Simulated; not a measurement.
# IrCo5, r2SCAN +U: a self-consistent calculation at fixed positions

Program: an electronic-structure code (development build), plane waves with its own PAW datasets. The cell is a known structure type with other elements put in, at an estimated volume. It was generated, and needn't be a real material.

## Input

Lengths are in Å, energies in eV and positions fractional. Keys for the starting density, mixing and convergence are left out.

```yaml
crystal:
  lattice:
    - [2.290035, 3.966453, 0.0]
    - [-2.290035, 3.966453, 0.0]
    - [0.0, 0.0, 3.763745]
  atoms:
    - { symbol: Ir, position: [0.0, 0.0, 0.0] }
    - { symbol: Co, position: [0.5, 0.5, 0.5] }
    - { symbol: Co, position: [0.5, 0.0, 0.5] }
    - { symbol: Co, position: [0.0, 0.5, 0.5] }
    - { symbol: Co, position: [0.3333, 0.3334, 0.0] }
    - { symbol: Co, position: [0.6666, 0.6667, 0.0] }
kpoints:
  mp_grid: { grid: [5, 5, 5], shift: [0.0, 0.0, 0.0] }
magnetization:
  spin_polarized: false
scf:
  occupations: { method: fermi_dirac }
  lower_state_search: "off"
hamiltonian:
  pseudopotentials: { kind: paw }
  xc: r2scan
  hubbard:
    projectors: all-electron-ortho-atomic
    sites: [{ species: Co, l: d, u_eff: 1.73 }]
basis:
  ecutwfc: 500
```

## Result

- Free energy: -37594.5678 eV per cell, -6265.7613 eV per atom (its zero depends on the PAW datasets)
- Energy extrapolated to zero smearing: -37594.3523 eV per cell
- Valence electrons: 102
- k-points at the start of the run: 27
- Spin: not polarised

Electrons near each atom are the smooth valence density's integral over a sphere (radii in Å: Ir 1.40, Co 1.39). The spheres may overlap, only waves up to 11 Å⁻¹ are summed, and the values aren't ionic charges.

| Atom | Electrons |
|---|---|
| Ir 1 | 15.70 |
| Co 2 | 17.33 |
| Co 3 | 17.33 |
| Co 4 | 17.33 |
| Co 5 | 17.29 |
| Co 6 | 17.29 |

Eigenvalues of the Hubbard occupation matrices (for one spin):

- Co 2 3d: 0.73 0.73 0.76 0.87 0.87
- Co 3 3d: 0.73 0.73 0.76 0.87 0.87
- Co 4 3d: 0.73 0.73 0.76 0.87 0.87
- Co 5 3d: 0.77 0.77 0.79 0.79 0.83
- Co 6 3d: 0.77 0.77 0.79 0.79 0.83

Long-wave Fourier components of the smooth valence density, as its integral over the cell times exp(-iG·r), in electrons:

| h k l | d, Å | Re | Im |
|---|---|---|---|
| 0 1 0 | 3.966 | -16.0 | 0.00 |
| 1 0 0 | 3.966 | -16.0 | 0.00 |
| 1 1 0 | 3.966 | -16.0 | 0.00 |
| 0 0 1 | 3.764 | -2.03 | 0.00 |
| 0 1 1 | 2.730 | 8.94 | 0.00 |
| 0 1 -1 | 2.730 | 8.94 | 0.00 |
| 1 0 1 | 2.730 | 8.94 | 0.00 |
| 1 0 -1 | 2.730 | 8.94 | 0.00 |
| 1 1 1 | 2.730 | 8.95 | 0.00 |
| 1 1 -1 | 2.730 | 8.95 | 0.00 |
| 1 -1 0 | 2.290 | 17.8 | 0.01 |
| 1 2 0 | 2.290 | 17.8 | -0.01 |
| 2 1 0 | 2.290 | 17.8 | 0.01 |
| 0 2 0 | 1.983 | 24.6 | 0.01 |

This state isn't known to be the ground state.
